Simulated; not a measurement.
# H4P2O8Cs2, a composed functional: a self-consistent calculation at fixed positions

Program: an electronic-structure code (development build), plane waves with its own PAW datasets. The cell matches entry 1535907 of the Crystallography Open Database, at 1.046 times its volume per atom.

## Input

Lengths are in Å, energies in eV and positions fractional. Keys for the starting density, mixing and convergence are left out.

```yaml
crystal:
  lattice:
    - [8.02414925, 0.0, 0.0]
    - [0.0, 6.46722477, 0.0]
    - [-1.50925255, 0.0, 4.72057676]
  atoms:
    - { symbol: H, position: [0.361, 0.75, 0.22] }
    - { symbol: H, position: [0.639, 0.25, 0.78] }
    - { symbol: P, position: [0.23901, 0.763, 0.5288] }
    - { symbol: P, position: [0.76099, 0.263, 0.4712] }
    - { symbol: H, position: [0.0, 0.5, 0.5] }
    - { symbol: H, position: [0.0, 0.0, 0.5] }
    - { symbol: O, position: [0.3237, 0.7556, 0.8463] }
    - { symbol: O, position: [0.6763, 0.2556, 0.1537] }
    - { symbol: O, position: [0.3942, 0.753, 0.3894] }
    - { symbol: O, position: [0.6058, 0.253, 0.6106] }
    - { symbol: Cs, position: [0.26471, 0.25, 0.03156] }
    - { symbol: Cs, position: [0.73529, 0.75, 0.96844] }
    - { symbol: O, position: [0.124, 0.942, 0.4007] }
    - { symbol: O, position: [0.876, 0.442, 0.5993] }
    - { symbol: O, position: [0.136, 0.546, 0.433] }
    - { symbol: O, position: [0.864, 0.046, 0.567] }
kpoints:
  mp_grid: { grid: [3, 3, 4], shift: [0.5, 0.0, 0.0] }
magnetization:
  spin_polarized: false
scf:
  occupations: { method: fermi_dirac, width: 0.0577 }
  lower_state_search: "off"
hamiltonian:
  pseudopotentials: { kind: paw }
  xc: { exchange: rpbe, correlation: none }
basis:
  ecutwfc: 420
```

## Result

- Free energy: -17243.9608 eV per cell, -1077.7476 eV per atom (its zero depends on the PAW datasets)
- Energy extrapolated to zero smearing: -17243.9608 eV per cell
- Valence electrons: 80
- k-points at the start of the run: 14
- Spin: not polarised

Electrons near each atom are the smooth valence density's integral over a sphere (radii in Å: H 0.66, P 1.39, O 0.95, Cs 1.40). The spheres may overlap, only waves up to 11 Å⁻¹ are summed, and the values aren't ionic charges.

| Atom | Electrons |
|---|---|
| H 1 | 1.62 |
| H 2 | 1.62 |
| P 3 | 9.41 |
| P 4 | 9.41 |
| H 5 | 0.69 |
| H 6 | 0.69 |
| O 7 | 5.89 |
| O 8 | 5.89 |
| O 9 | 6.18 |
| O 10 | 6.18 |
| Cs 11 | 6.68 |
| Cs 12 | 6.68 |
| O 13 | 5.96 |
| O 14 | 5.96 |
| O 15 | 5.85 |
| O 16 | 5.85 |

Long-wave Fourier components of the smooth valence density, as its integral over the cell times exp(-iG·r), in electrons:

| h k l | d, Å | Re | Im |
|---|---|---|---|
| 1 0 0 | 7.643 | 1.36 | 0.00 |
| 1 1 0 | 4.937 | 17.5 | -0.18 |
| 1 -1 0 | 4.937 | -17.5 | -0.18 |
| 0 0 1 | 4.721 | -16.9 | 0.00 |
| 1 0 -1 | 4.708 | -5.77 | 0.00 |
| 2 0 0 | 3.821 | -17.3 | 0.00 |
| 0 1 1 | 3.813 | -0.02 | -1.33 |
| 0 1 -1 | 3.813 | 0.02 | 1.33 |
| 1 1 -1 | 3.806 | -16.8 | 0.26 |
| 1 -1 -1 | 3.806 | 16.8 | 0.26 |
| 1 0 1 | 3.561 | -15.8 | 0.00 |
| 2 0 -1 | 3.545 | -0.24 | 0.00 |
| 2 1 0 | 3.290 | -10.1 | 0.58 |
| 2 -1 0 | 3.290 | 10.1 | 0.58 |

This state isn't known to be the ground state.
